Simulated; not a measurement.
# YIr3, r2SCAN +U with spin-orbit coupling: a self-consistent calculation at fixed positions

Program: an electronic-structure code (development build), plane waves with its own PAW datasets. The cell is a known structure type with other elements put in, then strained and with its atoms displaced. It was generated, and needn't be a real material.

## Input

Lengths are in Å, energies in eV and positions fractional. Keys for the starting density, mixing and convergence are left out.

```yaml
crystal:
  lattice:
    - [3.99735, -0.0095, 0.003047]
    - [-0.0095, 3.999814, -0.016914]
    - [0.003047, -0.016914, 3.956115]
  atoms:
    - { symbol: "Y", position: [0.974016, 0.993895, 0.007185] }
    - { symbol: Ir, position: [0.002706, 0.491966, 0.478204] }
    - { symbol: Ir, position: [0.507475, 0.016754, 0.509718] }
    - { symbol: Ir, position: [0.494851, 0.493807, 0.998667] }
kpoints:
  mp_grid: { grid: [5, 5, 5], shift: [0.0, 0.5, 0.5] }
magnetization:
  noncollinear: true
  spin_orbit: true
scf:
  occupations: { method: fermi_dirac }
hamiltonian:
  pseudopotentials: { kind: paw_fr }
  xc: r2scan
  hubbard:
    projectors: all-electron-ortho-atomic
    sites: [{ species: Ir, l: d, u_eff: 3.2 }]
basis:
  ecutwfc: 500
```

## Result

- Free energy: -39621.0866 eV per cell, -9905.2716 eV per atom (its zero depends on the PAW datasets)
- Energy extrapolated to zero smearing: -39621.0450 eV per cell
- Valence electrons: 62
- k-points at the start of the run: 63
- Spin: spinor wavefunctions, with every site's spin moment under 0.01 μB

Electrons near each atom are the smooth valence density's integral over a sphere (radii in Å: Y 1.40, Ir 1.40). The spheres may overlap, only waves up to 11 Å⁻¹ are summed, and the values aren't ionic charges.

| Atom | Electrons |
|---|---|
| Y 1 | 9.36 |
| Ir 2 | 16.19 |
| Ir 3 | 16.19 |
| Ir 4 | 16.18 |

Eigenvalues of the Hubbard occupation matrices (spin and orbital together):

- Ir 2 5d: 0.68 0.68 0.73 0.73 0.79 0.79 0.92 0.92 0.92 0.92
- Ir 3 5d: 0.68 0.68 0.72 0.72 0.80 0.80 0.92 0.92 0.92 0.92
- Ir 4 5d: 0.68 0.68 0.72 0.72 0.79 0.79 0.92 0.92 0.92 0.92

Long-wave Fourier components of the smooth valence density, as its integral over the cell times exp(-iG·r), in electrons:

| h k l | d, Å | Re | Im |
|---|---|---|---|
| 0 1 0 | 4.000 | -5.52 | -2.16 |
| 1 0 0 | 3.997 | -5.54 | 1.13 |
| 0 0 1 | 3.956 | -5.32 | -1.16 |
| 1 -1 0 | 2.834 | -4.53 | 0.65 |
| 0 1 -1 | 2.825 | -4.54 | -0.28 |
| 1 1 0 | 2.821 | -4.51 | 2.78 |
| 1 0 1 | 2.814 | -4.50 | -1.95 |
| 1 0 -1 | 2.810 | -4.48 | 2.37 |
| 0 1 1 | 2.801 | -4.50 | 2.82 |
| 1 -1 1 | 2.312 | 25.4 | 0.78 |
| 1 1 -1 | 2.302 | 25.1 | -0.07 |
| 1 -1 -1 | 2.296 | 24.9 | -0.11 |
| 1 1 1 | 2.291 | 24.7 | 0.83 |
| 0 2 0 | 2.000 | 19.7 | 0.00 |

This state isn't known to be the ground state.
